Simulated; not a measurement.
# CaSnB2O6, PBE: a self-consistent calculation at fixed positions

Program: an electronic-structure code (development build), plane waves with its own PAW datasets. The cell matches entry 9009324 of the Crystallography Open Database, at 1.032 times its volume per atom.

## Input

Lengths are in Å, energies in eV and positions fractional. Keys for the starting density, mixing and convergence are left out.

```yaml
crystal:
  lattice:
    - [2.454218, 4.250829, 0.0]
    - [-2.454218, 4.250829, 0.0]
    - [-2.454218, 1.41694, 5.415648]
  atoms:
    - { symbol: Ca, position: [0.0, 0.0, 0.0] }
    - { symbol: Sn, position: [0.5, 1.0, 0.5] }
    - { symbol: B, position: [0.2395, 0.521, 0.7185] }
    - { symbol: B, position: [0.7605, 0.479, 0.2815] }
    - { symbol: O, position: [0.508, 0.219, 0.7251] }
    - { symbol: O, position: [0.273, 0.7829, 0.7251] }
    - { symbol: O, position: [0.9441, 0.5479, 0.7251] }
    - { symbol: O, position: [0.492, 0.781, 0.2749] }
    - { symbol: O, position: [0.727, 0.2171, 0.2749] }
    - { symbol: O, position: [0.0559, 0.4521, 0.2749] }
kpoints:
  mp_grid: { grid: [5, 5, 4], shift: [0.0, 0.0, 0.5] }
magnetization:
  spin_polarized: false
scf:
  occupations: { method: fermi_dirac }
  lower_state_search: "off"
hamiltonian:
  pseudopotentials: { kind: paw }
  xc: pbe
basis:
  ecutwfc: 420
```

## Result

- Free energy: -11566.7230 eV per cell, -1156.6723 eV per atom (its zero depends on the PAW datasets)
- Energy extrapolated to zero smearing: -11566.7230 eV per cell
- Valence electrons: 66
- k-points at the start of the run: 50
- Spin: not polarised

Electrons near each atom are the smooth valence density's integral over a sphere (radii in Å: Ca 1.40, Sn 1.40, B 1.15, O 0.95). The spheres may overlap, only waves up to 11 Å⁻¹ are summed, and the values aren't ionic charges.

| Atom | Electrons |
|---|---|
| Ca 1 | 8.48 |
| Sn 2 | 12.64 |
| B 3 | 5.14 |
| B 4 | 5.14 |
| O 5 | 5.89 |
| O 6 | 5.89 |
| O 7 | 5.89 |
| O 8 | 5.89 |
| O 9 | 5.89 |
| O 10 | 5.89 |

Long-wave Fourier components of the smooth valence density, as its integral over the cell times exp(-iG·r), in electrons:

| h k l | d, Å | Re | Im |
|---|---|---|---|
| 0 0 1 | 5.416 | -9.39 | 0.00 |
| 0 1 1 | 4.112 | -4.82 | 0.00 |
| 1 0 0 | 4.112 | -4.82 | 0.00 |
| 1 1 0 | 4.112 | -4.82 | 0.00 |
| 1 0 -1 | 3.766 | 7.31 | 0.00 |
| 1 1 1 | 3.766 | 7.31 | 0.00 |
| 0 1 0 | 3.766 | 7.31 | 0.00 |
| 0 1 2 | 2.937 | 21.1 | 0.00 |
| 1 0 1 | 2.937 | 21.1 | 0.00 |
| 1 1 -1 | 2.937 | 21.1 | 0.00 |
| 0 0 2 | 2.708 | -13.5 | 0.00 |
| 0 1 -1 | 2.582 | 1.50 | 0.00 |
| 1 0 -2 | 2.582 | 1.50 | 0.00 |
| 1 1 2 | 2.582 | 1.50 | 0.00 |

This state isn't known to be the ground state.
